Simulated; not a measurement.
# V2F4, PBE: a self-consistent calculation at fixed positions

Program: an electronic-structure code (development build), plane waves with its own PAW datasets. The cell is a known structure type with other elements put in, at an estimated volume. It was generated, and needn't be a real material.

## Input

Lengths are in Å, energies in eV and positions fractional. Keys for the starting density, mixing and convergence are left out.

```yaml
crystal:
  lattice:
    - [4.84084046, 0.0, 0.0]
    - [0.0, 4.84084046, 0.0]
    - [0.0, 0.0, 3.18213459]
  atoms:
    - { symbol: V, position: [0.0, 0.0, 0.0], spin: 3.0 }
    - { symbol: V, position: [0.5, 0.5, 0.5], spin: -3.0 }
    - { symbol: F, position: [0.304, 0.304, 0.0] }
    - { symbol: F, position: [0.696, 0.696, 0.0] }
    - { symbol: F, position: [0.804, 0.196, 0.5] }
    - { symbol: F, position: [0.196, 0.804, 0.5] }
kpoints:
  mp_grid: { grid: [4, 4, 6], shift: [0.5, 0.5, 0.0] }
magnetization:
  spin_polarized: true
scf:
  occupations: { method: fermi_dirac }
hamiltonian:
  pseudopotentials: { kind: paw }
  xc: pbe
basis:
  ecutwfc: 420
```

## Result

- Free energy: -9061.8404 eV per cell, -1510.3067 eV per atom (its zero depends on the PAW datasets)
- Energy extrapolated to zero smearing: -9061.8400 eV per cell
- Valence electrons: 54
- k-points at the start of the run: 24
- Spin: collinear
- Total spin moment of the cell: about 0.0 μB

Electrons near each atom are the smooth valence density's integral over a sphere (radii in Å: V 1.40, F 0.96). The spheres may overlap, only waves up to 11 Å⁻¹ are summed, and the values aren't ionic charges. The spin moments are the program's own, from other spheres that don't overlap.

| Atom | Electrons | Spin moment, μB |
|---|---|---|
| V 1 | 12.29 | 2.21 |
| V 2 | 12.29 | -2.21 |
| F 3 | 6.75 | -0.01 |
| F 4 | 6.75 | -0.01 |
| F 5 | 6.75 | 0.01 |
| F 6 | 6.75 | 0.01 |

Long-wave Fourier components of the smooth valence density, as its integral over the cell times exp(-iG·r), in electrons:

| h k l | d, Å | Re | Im |
|---|---|---|---|
| 1 1 0 | 3.423 | 20.7 | 0.00 |
| 1 -1 0 | 3.423 | 20.7 | 0.00 |
| 0 1 1 | 2.659 | 8.62 | 0.00 |
| 0 1 -1 | 2.659 | 8.62 | 0.00 |
| 1 0 1 | 2.659 | 8.62 | 0.00 |
| 1 0 -1 | 2.659 | 8.62 | 0.00 |
| 0 2 0 | 2.420 | -0.53 | 0.00 |
| 2 0 0 | 2.420 | -0.53 | 0.00 |
| 1 1 1 | 2.331 | -16.4 | 0.00 |
| 1 1 -1 | 2.331 | -16.4 | 0.00 |
| 1 -1 1 | 2.331 | 16.4 | 0.00 |
| 1 -1 -1 | 2.331 | 16.4 | 0.00 |
| 1 2 0 | 2.165 | 10.3 | 0.00 |
| 1 -2 0 | 2.165 | -10.3 | 0.00 |

This state isn't known to be the ground state.
